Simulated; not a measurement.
# Re4Ti4W3Cr3, PBE: a self-consistent calculation at fixed positions

Program: an electronic-structure code (development build), plane waves with its own PAW datasets. The cell is a stack of two films. It was generated, and needn't be a real material.

## Input

Lengths are in Å, energies in eV and positions fractional. Keys for the starting density, mixing and convergence are left out.

```yaml
crystal:
  lattice:
    - [3.06687, 0.034466, 0.033734]
    - [-0.034466, -3.091219, -0.026683]
    - [0.248832, 0.196825, 22.015238]
  atoms:
    - { symbol: Re, position: [0.571887, 0.255972, 0.110854] }
    - { symbol: Re, position: [0.579206, 0.254264, 0.23879] }
    - { symbol: Re, position: [0.600575, 0.272848, 0.378001] }
    - { symbol: Re, position: [0.606821, 0.246966, 0.520844] }
    - { symbol: Ti, position: [0.088266, 0.770831, 0.040661] }
    - { symbol: Ti, position: [0.042652, 0.724272, 0.171301] }
    - { symbol: Ti, position: [0.060607, 0.794341, 0.315827] }
    - { symbol: Ti, position: [0.123212, 0.719445, 0.453513] }
    - { symbol: W, position: [0.90542, 0.703126, 0.613115] }
    - { symbol: W, position: [0.882643, 0.6702, 0.752089] }
    - { symbol: W, position: [0.886516, 0.609019, 0.878381] }
    - { symbol: Cr, position: [0.413855, 0.148943, 0.677632] }
    - { symbol: Cr, position: [0.437416, 0.173233, 0.801988] }
    - { symbol: Cr, position: [0.357514, 0.203226, 0.948617] }
kpoints:
  mp_grid: { grid: [6, 6, 1], shift: [0.5, 0.5, 0.5] }
magnetization:
  spin_polarized: false
scf:
  occupations: { method: fermi_dirac }
  lower_state_search: "off"
hamiltonian:
  pseudopotentials: { kind: paw }
  xc: pbe
basis:
  ecutwfc: 420
```

## Result

- Free energy: -94756.9067 eV per cell, -6768.3505 eV per atom (its zero depends on the PAW datasets)
- Energy extrapolated to zero smearing: -94756.7176 eV per cell
- Valence electrons: 192
- k-points at the start of the run: 18
- Spin: not polarised

Electrons near each atom are the smooth valence density's integral over a sphere (radii in Å: Re 1.40, Ti 1.40, W 1.40, Cr 1.40). The spheres may overlap, only waves up to 11 Å⁻¹ are summed, and the values aren't ionic charges.

| Atom | Electrons |
|---|---|
| Re 1 | 14.03 |
| Re 2 | 13.84 |
| Re 3 | 13.92 |
| Re 4 | 13.71 |
| Ti 5 | 11.14 |
| Ti 6 | 11.80 |
| Ti 7 | 11.55 |
| Ti 8 | 11.43 |
| W 9 | 12.50 |
| W 10 | 12.88 |
| W 11 | 12.51 |
| Cr 12 | 13.88 |
| Cr 13 | 14.30 |
| Cr 14 | 13.49 |

Long-wave Fourier components of the smooth valence density, as its integral over the cell times exp(-iG·r), in electrons:

| h k l | d, Å | Re | Im |
|---|---|---|---|
| 0 0 1 | 22.009 | -0.77 | 2.03 |
| 0 0 2 | 11.004 | -10.8 | 0.27 |
| 0 0 3 | 7.336 | -5.46 | -6.64 |
| 0 0 4 | 5.502 | -4.24 | 2.67 |
| 0 0 5 | 4.402 | -3.47 | 3.85 |
| 0 0 6 | 3.668 | 1.62 | 6.60 |
| 0 0 7 | 3.144 | -19.4 | 3.26 |
| 0 1 0 | 3.090 | -0.05 | -11.3 |
| 0 1 -1 | 3.067 | -1.51 | -3.67 |
| 1 0 0 | 3.066 | -8.15 | 2.34 |
| 0 1 1 | 3.053 | 2.14 | -0.18 |
| 1 0 1 | 3.046 | 2.69 | -13.8 |
| 1 0 -1 | 3.027 | -0.14 | -5.93 |
| 0 1 -2 | 2.989 | -6.44 | 4.35 |

This state isn't known to be the ground state.
